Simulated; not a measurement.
# Mn2V2O7, PBE +U: a self-consistent calculation at fixed positions

Program: an electronic-structure code (development build), plane waves with its own PAW datasets. The cell matches entry 9009314 of the Crystallography Open Database, at 0.978 times its volume per atom.

## Input

Lengths are in Å, energies in eV and positions fractional. Keys for the starting density, mixing and convergence are left out.

```yaml
crystal:
  lattice:
    - [3.33469888, 4.32731649, 0.0]
    - [3.33469888, -4.32731649, 0.0]
    - [1.15909944, 0.0, -4.791127]
  atoms:
    - { symbol: Mn, position: [0.311, 0.689, 0.5] }
    - { symbol: Mn, position: [0.689, 0.311, 0.5] }
    - { symbol: V, position: [0.239, 0.239, 0.097] }
    - { symbol: V, position: [0.761, 0.761, 0.903] }
    - { symbol: O, position: [0.0, 0.0, 0.0] }
    - { symbol: O, position: [0.41, 0.41, 0.781] }
    - { symbol: O, position: [0.59, 0.59, 0.219] }
    - { symbol: O, position: [0.392, 0.07, 0.286] }
    - { symbol: O, position: [0.93, 0.608, 0.714] }
    - { symbol: O, position: [0.608, 0.93, 0.714] }
    - { symbol: O, position: [0.07, 0.392, 0.286] }
kpoints:
  mp_grid: { grid: [4, 4, 4], shift: [0.0, 0.0, 0.5] }
magnetization:
  spin_polarized: true
scf:
  occupations: { method: cold, width: 0.1225 }
hamiltonian:
  pseudopotentials: { kind: paw }
  xc: pbe
  hubbard:
    projectors: all-electron-ortho-atomic
    sites:
      - { species: Mn, l: d, u: 2.84, j: 0.7 }
      - { species: V, l: d, u: 7.0, j: 0.83 }
basis:
  ecutwfc: 420
```

## Result

- Free energy: -17585.5298 eV per cell, -1598.6845 eV per atom (its zero depends on the PAW datasets)
- Energy extrapolated to zero smearing: -17585.5298 eV per cell
- Valence electrons: 98
- k-points at the start of the run: 20
- Spin: collinear
- Total spin moment of the cell: about 10.0 μB

Electrons near each atom are the smooth valence density's integral over a sphere (radii in Å: Mn 1.40, V 1.40, O 0.95). The spheres may overlap, only waves up to 11 Å⁻¹ are summed, and the values aren't ionic charges. The spin moments are the program's own, from other spheres that don't overlap.

| Atom | Electrons | Spin moment, μB |
|---|---|---|
| Mn 1 | 14.11 | 4.06 |
| Mn 2 | 14.11 | 4.06 |
| V 3 | 14.88 | 0.29 |
| V 4 | 14.88 | 0.29 |
| O 5 | 5.80 | -0.05 |
| O 6 | 5.81 | -0.01 |
| O 7 | 5.81 | -0.01 |
| O 8 | 5.78 | -0.03 |
| O 9 | 5.78 | -0.03 |
| O 10 | 5.78 | -0.03 |
| O 11 | 5.78 | -0.03 |

Long-wave Fourier components of the smooth valence density, as its integral over the cell times exp(-iG·r), in electrons:

| h k l | d, Å | Re | Im |
|---|---|---|---|
| 0 1 0 | 5.188 | -10.5 | 0.00 |
| 1 0 0 | 5.188 | -10.5 | 0.00 |
| 0 0 1 | 4.791 | -5.40 | 0.00 |
| 1 -1 0 | 4.327 | 9.04 | 0.00 |
| 0 1 1 | 3.905 | -2.97 | 0.00 |
| 1 0 1 | 3.905 | -2.97 | 0.00 |
| 1 1 0 | 3.241 | -5.15 | 0.00 |
| 0 1 -1 | 3.230 | 26.3 | 0.00 |
| 1 0 -1 | 3.230 | 26.3 | 0.00 |
| 1 -1 1 | 3.211 | 37.5 | 0.00 |
| 1 -1 -1 | 3.211 | 37.5 | 0.00 |
| 1 1 1 | 3.036 | -38.3 | 0.00 |
| 1 -2 0 | 2.636 | 13.6 | 0.00 |
| 2 -1 0 | 2.636 | 13.6 | 0.00 |

This state isn't known to be the ground state.
